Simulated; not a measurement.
# LuN4H12, r2SCAN: a self-consistent calculation at fixed positions

Program: an electronic-structure code (development build), plane waves with its own PAW datasets. The system is an isolated atom, molecule or cluster in a periodic box.

## Input

Lengths are in Å, energies in eV and positions fractional. Keys for the starting density, mixing and convergence are left out.

```yaml
crystal:
  lattice:
    - [15.593708, 0.0, 0.0]
    - [0.0, 15.96085, 0.0]
    - [0.0, 0.0, 16.338142]
  atoms:
    - { symbol: Lu, position: [0.510552541, 0.492707543, 0.506012846] }
    - { symbol: "N", position: [0.403031979, 0.381265581, 0.510937628] }
    - { symbol: H, position: [0.34162817, 0.403710313, 0.514881269] }
    - { symbol: H, position: [0.406558824, 0.347171616, 0.457680638] }
    - { symbol: H, position: [0.41126149, 0.333769828, 0.553129431] }
    - { symbol: "N", position: [0.595432219, 0.484939705, 0.37473907] }
    - { symbol: H, position: [0.547117976, 0.49325074, 0.326062159] }
    - { symbol: H, position: [0.634048782, 0.527493026, 0.370451304] }
    - { symbol: H, position: [0.617734754, 0.428916732, 0.364849951] }
    - { symbol: "N", position: [0.614573892, 0.468116378, 0.613524535] }
    - { symbol: H, position: [0.585814995, 0.476673924, 0.673937841] }
    - { symbol: H, position: [0.64379284, 0.412510887, 0.606777261] }
    - { symbol: H, position: [0.65837183, 0.518730733, 0.619102343] }
    - { symbol: "N", position: [0.443538061, 0.627806283, 0.517647483] }
    - { symbol: H, position: [0.379765263, 0.620055819, 0.525482731] }
    - { symbol: H, position: [0.467366384, 0.661406587, 0.566969493] }
    - { symbol: H, position: [0.448871942, 0.666230172, 0.468987051] }
kpoints:
  mp_grid: { grid: [1, 1, 1], shift: [0.0, 0.0, 0.0] }
magnetization:
  spin_polarized: true
scf:
  occupations: { method: cold, width: 0.0241 }
hamiltonian:
  pseudopotentials: { kind: paw }
  xc: r2scan
basis:
  ecutwfc: 500
```

## Result

- Free energy: -16475.0950 eV per cell, -969.1232 eV per atom (its zero depends on the PAW datasets)
- Energy extrapolated to zero smearing: -16475.0950 eV per cell
- Valence electrons: 57
- k-points at the start of the run: 1
- Spin: collinear
- Total spin moment of the cell: about 1.0 μB

Electrons near each atom are the smooth valence density's integral over a sphere (radii in Å: Lu 1.40, N 1.02, H 0.66). The spheres may overlap, only waves up to 11 Å⁻¹ are summed, and the values aren't ionic charges. The spin moments are the program's own, from other spheres that don't overlap.

| Atom | Electrons | Spin moment, μB |
|---|---|---|
| Lu 1 | 22.70 | 0.11 |
| N 2 | 5.47 | 0.00 |
| H 3 | 0.94 | 0.00 |
| H 4 | 0.94 | 0.00 |
| H 5 | 0.93 | 0.00 |
| N 6 | 5.57 | 0.01 |
| H 7 | 0.81 | 0.00 |
| H 8 | 1.18 | 0.00 |
| H 9 | 1.04 | 0.00 |
| N 10 | 5.40 | 0.00 |
| H 11 | 0.82 | 0.00 |
| H 12 | 0.97 | 0.00 |
| H 13 | 0.87 | 0.00 |
| N 14 | 5.50 | 0.00 |
| H 15 | 0.97 | 0.00 |
| H 16 | 0.92 | 0.00 |
| H 17 | 0.97 | 0.00 |

Long-wave Fourier components of the smooth valence density, as its integral over the cell times exp(-iG·r), in electrons:

| h k l | d, Å | Re | Im |
|---|---|---|---|
| 0 0 1 | 16.338 | -50.9 | 1.89 |
| 0 1 0 | 15.961 | -50.5 | -2.98 |
| 1 0 0 | 15.594 | -49.9 | 3.82 |
| 0 1 1 | 11.417 | 45.0 | 1.00 |
| 0 1 -1 | 11.417 | 44.7 | 3.65 |
| 1 0 1 | 11.280 | 45.2 | -2.47 |
| 1 0 -1 | 11.280 | 45.0 | 0.16 |
| 1 1 0 | 11.154 | 44.7 | -3.83 |
| 1 -1 0 | 11.154 | 44.1 | -7.47 |
| 1 1 1 | 9.212 | -39.8 | 2.91 |
| 1 1 -1 | 9.212 | -39.9 | 0.50 |
| 1 -1 1 | 9.212 | -40.1 | 4.87 |
| 1 -1 -1 | 9.212 | -40.0 | 3.88 |
| 0 0 2 | 8.169 | 37.0 | -4.17 |

This state isn't known to be the ground state.
